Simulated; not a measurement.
# Br, PBE0: a self-consistent calculation at fixed positions

Program: an electronic-structure code (development build), plane waves with its own PAW datasets. The system is an isolated atom, molecule or cluster in a periodic box.

## Input

Lengths are in Å, energies in eV and positions fractional. Keys for the starting density, mixing and convergence are left out.

```yaml
crystal:
  lattice:
    - [10.438642, 0.0, 0.0]
    - [0.0, 10.953241, 0.0]
    - [0.0, 0.0, 10.795465]
  atoms:
    - { symbol: Br, position: [0.5, 0.5, 0.5], spin: 0.7 }
  symmetry: { detect: false, time_reversal: true }
kpoints:
  mp_grid: { grid: [1, 1, 1], shift: [0, 0, 0] }
magnetization:
  spin_polarized: true
scf:
  occupations: { method: gaussian, width: 0.0336 }
hamiltonian:
  pseudopotentials: { kind: paw }
  xc: pbe0
basis:
  ecutwfc: 420
```

## Result

- Free energy: -2783.6692 eV per cell, -2783.6692 eV per atom (its zero depends on the PAW datasets)
- Valence electrons: 7
- k-points at the start of the run: 1
- Spin: collinear
- Total spin moment of the cell: about 1.0 μB

Electrons near each atom are the smooth valence density's integral over a sphere (radii in Å: Br 1.40). The spheres may overlap, only waves up to 11 Å⁻¹ are summed, and the values aren't ionic charges. The spin moments are the program's own, from other spheres that don't overlap.

| Atom | Electrons | Spin moment, μB |
|---|---|---|
| Br 1 | 5.72 | 1.00 |

Long-wave Fourier components of the smooth valence density, as its integral over the cell times exp(-iG·r), in electrons:

| h k l | d, Å | Re | Im |
|---|---|---|---|
| 0 1 0 | 10.953 | -6.50 | 0.00 |
| 0 0 1 | 10.796 | -6.53 | 0.00 |
| 1 0 0 | 10.439 | -6.49 | 0.00 |
| 0 1 1 | 7.689 | 6.06 | 0.00 |
| 0 1 -1 | 7.689 | 6.05 | 0.00 |
| 1 1 0 | 7.557 | 6.02 | 0.00 |
| 1 -1 0 | 7.557 | 6.02 | 0.00 |
| 1 0 1 | 7.504 | 6.13 | 0.00 |
| 1 0 -1 | 7.504 | 5.97 | 0.00 |
| 1 1 1 | 6.191 | -5.70 | 0.00 |
| 1 1 -1 | 6.191 | -5.54 | 0.00 |
| 1 -1 1 | 6.191 | -5.69 | 0.00 |
| 1 -1 -1 | 6.191 | -5.54 | 0.00 |
| 0 2 0 | 5.477 | 5.20 | 0.00 |

This state isn't known to be the ground state.
